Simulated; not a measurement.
# Hg2Lu2, PBE: a self-consistent calculation at fixed positions

Program: an electronic-structure code (development build), plane waves with its own PAW datasets. The cell is a slab in vacuum. It was generated, and needn't be a real material.

## Input

Lengths are in Å, energies in eV and positions fractional. Keys for the starting density, mixing and convergence are left out.

```yaml
crystal:
  lattice:
    - [3.622293, 0.0, 0.0]
    - [0.132972, -3.604108, 0.0]
    - [0.0, 0.0, 16.019571]
  atoms:
    - { symbol: Hg, position: [0.980337, 0.012371, 0.161738] }
    - { symbol: Hg, position: [0.965419, 0.050021, 0.385573] }
    - { symbol: Lu, position: [0.497414, 0.498636, 0.05471] }
    - { symbol: Lu, position: [0.505789, 0.511162, 0.275982] }
kpoints:
  mp_grid: { grid: [5, 5, 1], shift: [0.0, 0.0, 0.0] }
magnetization:
  spin_polarized: false
scf:
  occupations: { method: gaussian, width: 0.02 }
  lower_state_search: "off"
hamiltonian:
  pseudopotentials: { kind: paw }
  xc: pbe
basis:
  ecutwfc: 420
```

## Result

- Free energy: -57091.4979 eV per cell, -14272.8745 eV per atom (its zero depends on the PAW datasets)
- Energy extrapolated to zero smearing: -57091.4972 eV per cell
- Valence electrons: 90
- k-points at the start of the run: 13
- Spin: not polarised

Electrons near each atom are the smooth valence density's integral over a sphere (radii in Å: Hg 1.40, Lu 1.40). The spheres may overlap, only waves up to 11 Å⁻¹ are summed, and the values aren't ionic charges.

| Atom | Electrons |
|---|---|
| Hg 1 | 18.77 |
| Hg 2 | 18.57 |
| Lu 3 | 22.73 |
| Lu 4 | 22.81 |

Long-wave Fourier components of the smooth valence density, as its integral over the cell times exp(-iG·r), in electrons:

| h k l | d, Å | Re | Im |
|---|---|---|---|
| 0 0 1 | 16.020 | 14.7 | -62.1 |
| 0 0 2 | 8.010 | -9.93 | -5.62 |
| 0 0 3 | 5.340 | 13.6 | -15.3 |
| 0 0 4 | 4.005 | -4.42 | -15.3 |
| 1 0 0 | 3.620 | -9.39 | 5.26 |
| 0 1 0 | 3.604 | -9.65 | -4.38 |
| 1 0 1 | 3.531 | -13.2 | 1.96 |
| 1 0 -1 | 3.531 | -21.4 | -5.49 |
| 0 1 1 | 3.516 | -19.5 | 6.20 |
| 0 1 -1 | 3.516 | -14.4 | -1.55 |
| 1 0 2 | 3.299 | -2.79 | 5.53 |
| 1 0 -2 | 3.299 | 0.79 | -7.95 |
| 0 1 2 | 3.287 | 1.58 | 4.95 |
| 0 1 -2 | 3.287 | -3.78 | -7.72 |

This state isn't known to be the ground state.
